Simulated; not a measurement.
# EuIn4P4, a composed functional: a self-consistent calculation at fixed positions

Program: an electronic-structure code (development build), plane waves with its own PAW datasets. The cell is a crystal's, with a point defect. It was generated, and needn't be a real material.

## Input

Lengths are in Å, energies in eV and positions fractional. Keys for the starting density, mixing and convergence are left out.

```yaml
crystal:
  lattice:
    - [3.946548, 0.025876, 0.026475]
    - [-1.950865, 3.429302, -0.047263]
    - [0.114094, -0.169313, 17.000826]
  atoms:
    - { symbol: Eu, position: [0.008108, 0.022599, 0.010505] }
    - { symbol: In, position: [0.610269, 0.254996, 0.188634] }
    - { symbol: In, position: [0.339008, 0.696626, 0.669539] }
    - { symbol: In, position: [0.694977, 0.298483, 0.332449] }
    - { symbol: In, position: [0.359785, 0.729988, 0.847472] }
    - { symbol: P, position: [0.28441, 0.717859, 0.109311] }
    - { symbol: P, position: [0.697805, 0.281542, 0.604734] }
    - { symbol: P, position: [0.353731, 0.649639, 0.38843] }
    - { symbol: P, position: [0.623028, 0.343831, 0.891118] }
kpoints:
  mp_grid: { grid: [5, 5, 1], shift: [0.0, 0.0, 0.5] }
magnetization:
  spin_polarized: false
scf:
  occupations: { method: gaussian, width: 0.2859 }
  lower_state_search: "off"
hamiltonian:
  pseudopotentials: { kind: paw }
  xc: { exchange: { rpbe: 0.79, b88: 0.21 }, correlation: pbe }
basis:
  ecutwfc: 420
```

## Result

- Free energy: -34243.5489 eV per cell, -3804.8388 eV per atom (its zero depends on the PAW datasets)
- Energy extrapolated to zero smearing: -34242.9776 eV per cell
- Valence electrons: 89
- k-points at the start of the run: 13
- Spin: not polarised

Electrons near each atom are the smooth valence density's integral over a sphere (radii in Å: Eu 1.40, In 1.40, P 1.39). The spheres may overlap, only waves up to 11 Å⁻¹ are summed, and the values aren't ionic charges.

| Atom | Electrons |
|---|---|
| Eu 1 | 14.83 |
| In 2 | 11.70 |
| In 3 | 11.58 |
| In 4 | 11.78 |
| In 5 | 11.80 |
| P 6 | 4.77 |
| P 7 | 4.41 |
| P 8 | 4.47 |
| P 9 | 4.89 |

Long-wave Fourier components of the smooth valence density, as its integral over the cell times exp(-iG·r), in electrons:

| h k l | d, Å | Re | Im |
|---|---|---|---|
| 0 0 1 | 16.997 | 16.1 | -2.57 |
| 0 0 2 | 8.499 | -5.99 | 1.09 |
| 0 0 3 | 5.666 | 15.0 | 4.20 |
| 0 0 4 | 4.249 | -15.0 | -0.07 |
| 1 0 0 | 3.443 | -12.9 | -1.24 |
| 0 1 0 | 3.442 | 0.33 | -1.69 |
| 1 -1 0 | 3.404 | -17.4 | 1.57 |
| 0 0 5 | 3.399 | 9.14 | -8.09 |
| 0 1 -1 | 3.386 | 35.4 | 2.32 |
| 1 0 1 | 3.376 | 26.7 | -4.33 |
| 1 0 -1 | 3.373 | -9.56 | -2.73 |
| 0 1 1 | 3.360 | -10.7 | -0.57 |
| 1 -1 1 | 3.352 | -5.72 | 0.34 |
| 1 -1 -1 | 3.324 | 27.8 | -1.32 |

This state isn't known to be the ground state.
